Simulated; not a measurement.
# Au2Pd, PBE with spin-orbit coupling: a self-consistent calculation at fixed positions

Program: an electronic-structure code (development build), plane waves with its own PAW datasets. The cell is a known structure type with other elements put in, at an estimated volume. It was generated, and needn't be a real material.

## Input

Lengths are in Å, energies in eV and positions fractional. Keys for the starting density, mixing and convergence are left out.

```yaml
crystal:
  lattice:
    - [4.53306597, 0.0, 0.0]
    - [-2.26653349, 3.9257534, 0.0]
    - [0.0, 0.0, 2.9632682]
  atoms:
    - { symbol: Au, position: [0.3333, 0.6667, 0.45] }
    - { symbol: Au, position: [0.6667, 0.3333, 0.55] }
    - { symbol: Pd, position: [0.0, 0.0, 0.0], spin: 1, spin_axis: [0.0, 0.0, 1.0] }
kpoints:
  mp_grid: { grid: [5, 5, 6], shift: [0.0, 0.0, 0.5] }
magnetization:
  noncollinear: true
  spin_orbit: true
scf:
  occupations: { method: fermi_dirac }
hamiltonian:
  pseudopotentials: { kind: paw_fr }
  xc: pbe
basis:
  ecutwfc: 420
```

## Result

- Free energy: -33348.4243 eV per cell, -11116.1414 eV per atom (its zero depends on the PAW datasets)
- Energy extrapolated to zero smearing: -33348.3927 eV per cell
- Valence electrons: 56
- k-points at the start of the run: 45
- Spin: spinor wavefunctions, with every site's spin moment under 0.01 μB

Electrons near each atom are the smooth valence density's integral over a sphere (radii in Å: Au 1.40, Pd 1.40). The spheres may overlap, only waves up to 11 Å⁻¹ are summed, and the values aren't ionic charges.

| Atom | Electrons |
|---|---|
| Au 1 | 17.88 |
| Au 2 | 17.88 |
| Pd 3 | 17.09 |

Long-wave Fourier components of the smooth valence density, as its integral over the cell times exp(-iG·r), in electrons:

| h k l | d, Å | Re | Im |
|---|---|---|---|
| 1 0 0 | 3.926 | -0.32 | 0.00 |
| 0 1 0 | 3.926 | -0.32 | 0.00 |
| 1 -1 0 | 3.926 | -0.33 | 0.00 |
| 0 0 1 | 2.963 | -10.4 | 0.00 |
| 0 1 1 | 2.365 | 22.6 | 0.00 |
| 0 1 -1 | 2.365 | 13.0 | 0.00 |
| 1 0 1 | 2.365 | 13.0 | 0.00 |
| 1 0 -1 | 2.365 | 22.6 | 0.00 |
| 1 -1 1 | 2.365 | 22.7 | 0.00 |
| 1 -1 -1 | 2.365 | 13.0 | 0.00 |
| 1 1 0 | 2.267 | 25.9 | 0.00 |
| 2 -1 0 | 2.267 | 25.9 | 0.00 |
| 1 -2 0 | 2.267 | 25.9 | 0.00 |
| 2 0 0 | 1.963 | 0.41 | 0.00 |

This state isn't known to be the ground state.
